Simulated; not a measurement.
# Ca2Zn2Se2O2, PBE: a self-consistent calculation at fixed positions

Program: an electronic-structure code (development build), plane waves with its own PAW datasets. The cell is a known structure type with other elements put in, then strained and with its atoms displaced. It was generated, and needn't be a real material.

## Input

Lengths are in Å, energies in eV and positions fractional. Keys for the starting density, mixing and convergence are left out.

```yaml
crystal:
  lattice:
    - [3.669099, -0.000544, -0.062127]
    - [1.835432, -6.017698, -0.050956]
    - [0.09593, -0.018935, -5.971117]
  atoms:
    - { symbol: Ca, position: [0.392014, 0.213113, 0.751463] }
    - { symbol: Ca, position: [0.598005, 0.78479, 0.250019] }
    - { symbol: Zn, position: [0.096534, 0.806261, 0.751882] }
    - { symbol: Zn, position: [0.906878, 0.197082, 0.252203] }
    - { symbol: Se, position: [0.692675, 0.612632, 0.750503] }
    - { symbol: Se, position: [0.303197, 0.38886, 0.253247] }
    - { symbol: O, position: [0.996707, 0.002899, 0.996421] }
    - { symbol: O, position: [0.997431, 0.996405, 0.50053] }
kpoints:
  mp_grid: { grid: [5, 3, 3], shift: [0.5, 0.0, 0.5] }
magnetization:
  spin_polarized: false
scf:
  occupations: { method: gaussian, width: 0.0771 }
  lower_state_search: "off"
hamiltonian:
  pseudopotentials: { kind: paw }
  xc: pbe
basis:
  ecutwfc: 420
```

## Result

- Free energy: -22351.2348 eV per cell, -2793.9044 eV per atom (its zero depends on the PAW datasets)
- Energy extrapolated to zero smearing: -22351.2348 eV per cell
- Valence electrons: 88
- k-points at the start of the run: 23
- Spin: not polarised

Electrons near each atom are the smooth valence density's integral over a sphere (radii in Å: Ca 1.40, Zn 1.40, Se 1.40, O 0.95). The spheres may overlap, only waves up to 11 Å⁻¹ are summed, and the values aren't ionic charges.

| Atom | Electrons |
|---|---|
| Ca 1 | 8.38 |
| Ca 2 | 8.37 |
| Zn 3 | 12.46 |
| Zn 4 | 12.35 |
| Se 5 | 15.49 |
| Se 6 | 15.51 |
| O 7 | 5.69 |
| O 8 | 5.69 |

Long-wave Fourier components of the smooth valence density, as its integral over the cell times exp(-iG·r), in electrons:

| h k l | d, Å | Re | Im |
|---|---|---|---|
| 0 1 0 | 6.017 | 0.18 | 0.08 |
| 0 0 1 | 5.968 | -0.20 | 0.16 |
| 0 1 1 | 4.251 | -21.4 | 0.65 |
| 0 1 -1 | 4.224 | 21.7 | -0.34 |
| 1 1 0 | 3.509 | 6.53 | -0.55 |
| 1 0 0 | 3.508 | 6.70 | -0.40 |
| 1 1 1 | 3.070 | 3.52 | -0.03 |
| 1 0 1 | 3.064 | -4.52 | 0.07 |
| 0 2 0 | 3.009 | -10.5 | 0.14 |
| 1 0 -1 | 2.986 | 4.43 | 0.16 |
| 0 0 2 | 2.984 | -40.5 | 1.23 |
| 1 1 -1 | 2.981 | -3.39 | -0.47 |
| 1 2 0 | 2.707 | 26.3 | 0.61 |
| 1 -1 0 | 2.707 | 26.3 | 0.56 |

This state isn't known to be the ground state.
